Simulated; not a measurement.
# F2LuPt2, r2SCAN: a self-consistent calculation at fixed positions

Program: an electronic-structure code (development build), plane waves with its own PAW datasets. The cell is a known structure type with other elements put in, at an estimated volume, with no exact symmetry. It was generated, and needn't be a real material.

## Input

Lengths are in Å, energies in eV and positions fractional. Keys for the starting density, mixing and convergence are left out.

```yaml
crystal:
  lattice:
    - [-0.01027882, 4.02329825, 0.0164768]
    - [3.98799169, -0.01027882, 0.0184293]
    - [1.96649317, 1.98651618, -4.95864106]
  atoms:
    - { symbol: F, position: [0.368751, 0.380521, 0.264192] }
    - { symbol: F, position: [0.649627, 0.645145, 0.71978] }
    - { symbol: Lu, position: [0.980098, 0.005033, 0.99929] }
    - { symbol: Pt, position: [0.784133, 0.26363, 0.489865] }
    - { symbol: Pt, position: [0.208338, 0.754203, 0.499291] }
kpoints:
  mp_grid: { grid: [5, 5, 4], shift: [0.0, 0.0, 0.0] }
magnetization:
  spin_polarized: false
scf:
  occupations: { method: fermi_dirac }
  lower_state_search: "off"
hamiltonian:
  pseudopotentials: { kind: paw }
  xc: r2scan
basis:
  ecutwfc: 500
```

## Result

- Free energy: -41433.5946 eV per cell, -8286.7189 eV per atom (its zero depends on the PAW datasets)
- Energy extrapolated to zero smearing: -41433.5507 eV per cell
- Valence electrons: 75
- k-points at the start of the run: 51
- Spin: not polarised

Electrons near each atom are the smooth valence density's integral over a sphere (radii in Å: F 0.96, Lu 1.40, Pt 1.40). The spheres may overlap, only waves up to 11 Å⁻¹ are summed, and the values aren't ionic charges.

| Atom | Electrons |
|---|---|
| F 1 | 6.73 |
| F 2 | 6.75 |
| Lu 3 | 22.56 |
| Pt 4 | 17.00 |
| Pt 5 | 17.02 |

Long-wave Fourier components of the smooth valence density, as its integral over the cell times exp(-iG·r), in electrons:

| h k l | d, Å | Re | Im |
|---|---|---|---|
| 0 0 1 | 4.976 | -10.4 | -1.02 |
| 1 0 0 | 3.740 | 17.5 | 2.96 |
| 1 0 1 | 3.719 | 5.53 | 2.21 |
| 0 1 0 | 3.713 | 10.3 | 0.08 |
| 0 1 1 | 3.690 | 11.4 | -0.28 |
| 1 -1 0 | 2.840 | 6.87 | 1.25 |
| 1 1 1 | 2.825 | 7.07 | 0.69 |
| 1 0 -1 | 2.570 | 18.6 | 1.03 |
| 0 1 -1 | 2.562 | 24.4 | -1.69 |
| 1 0 2 | 2.549 | 26.4 | 2.71 |
| 0 1 2 | 2.539 | 24.0 | -0.18 |
| 0 0 2 | 2.488 | 23.1 | 0.38 |
| 1 1 0 | 2.470 | 30.8 | 1.03 |
| 1 -1 1 | 2.467 | 31.4 | 4.33 |

This state isn't known to be the ground state.
